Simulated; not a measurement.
# V2Mg2O8Li2, a composed functional: a self-consistent calculation at fixed positions

Program: an electronic-structure code (development build), plane waves with its own PAW datasets. The cell is disordered. It was generated, and needn't be a real material.

## Input

Lengths are in Å, energies in eV and positions fractional. Keys for the starting density, mixing and convergence are left out.

```yaml
crystal:
  lattice:
    - [5.123376, 0.193245, -0.466722]
    - [-0.662955, 5.091582, -0.926015]
    - [-0.660602, 0.062022, 5.894479]
  atoms:
    - { symbol: V, position: [0.579256, 0.340993, 0.66648] }
    - { symbol: V, position: [0.728958, 0.854422, 0.734975] }
    - { symbol: Mg, position: [0.098546, 0.951159, 0.145596] }
    - { symbol: Mg, position: [0.567359, 0.15603, 0.077059] }
    - { symbol: O, position: [0.375474, 0.752499, 0.956555] }
    - { symbol: O, position: [0.233022, 0.674716, 0.395541] }
    - { symbol: O, position: [0.265001, 0.618922, 0.670199] }
    - { symbol: O, position: [0.086701, 0.864074, 0.581968] }
    - { symbol: O, position: [0.352586, 0.979898, 0.489208] }
    - { symbol: O, position: [0.801382, 0.603531, 0.076241] }
    - { symbol: O, position: [0.022592, 0.446262, 0.756204] }
    - { symbol: O, position: [0.682985, 0.001622, 0.39591] }
    - { symbol: Li, position: [0.192149, 0.436486, 0.086921] }
    - { symbol: Li, position: [0.967479, 0.348715, 0.404855] }
kpoints:
  mp_grid: { grid: [4, 4, 3], shift: [0.5, 0.0, 0.5] }
magnetization:
  spin_polarized: false
scf:
  occupations: { method: fermi_dirac }
  lower_state_search: "off"
hamiltonian:
  pseudopotentials: { kind: paw }
  xc: { exchange: { slater: 0.34, rpbe: 0.66 }, correlation: lyp }
basis:
  ecutwfc: 420
```

## Result

- Free energy: -14494.3554 eV per cell, -1035.3111 eV per atom (its zero depends on the PAW datasets)
- Energy extrapolated to zero smearing: -14494.1723 eV per cell
- Valence electrons: 100
- k-points at the start of the run: 24
- Spin: not polarised

Electrons near each atom are the smooth valence density's integral over a sphere (radii in Å: V 1.40, Mg 1.40, O 0.95, Li 1.40). The spheres may overlap, only waves up to 11 Å⁻¹ are summed, and the values aren't ionic charges.

| Atom | Electrons |
|---|---|
| V 1 | 11.95 |
| V 2 | 11.88 |
| Mg 3 | 9.21 |
| Mg 4 | 9.14 |
| O 5 | 5.53 |
| O 6 | 5.61 |
| O 7 | 5.53 |
| O 8 | 5.53 |
| O 9 | 5.57 |
| O 10 | 5.45 |
| O 11 | 5.50 |
| O 12 | 5.49 |
| Li 13 | 3.31 |
| Li 14 | 3.12 |

Long-wave Fourier components of the smooth valence density, as its integral over the cell times exp(-iG·r), in electrons:

| h k l | d, Å | Re | Im |
|---|---|---|---|
| 0 0 1 | 5.726 | -4.36 | 11.9 |
| 0 1 0 | 5.127 | 8.56 | 12.1 |
| 1 0 0 | 5.014 | -5.95 | 0.72 |
| 1 0 -1 | 4.252 | 7.81 | 10.5 |
| 0 1 -1 | 4.192 | 1.25 | 9.84 |
| 1 -1 0 | 3.795 | -14.4 | -6.58 |
| 0 1 1 | 3.532 | -4.87 | -12.3 |
| 1 0 1 | 3.425 | -7.33 | -1.27 |
| 1 1 0 | 3.406 | 5.93 | 13.7 |
| 1 1 -1 | 3.332 | -0.13 | -2.08 |
| 1 -1 -1 | 3.217 | 9.72 | -5.70 |
| 1 -1 1 | 3.112 | -1.87 | 0.46 |
| 0 0 2 | 2.863 | -0.10 | -20.0 |
| 1 0 -2 | 2.754 | -7.82 | -9.65 |

This state isn't known to be the ground state.
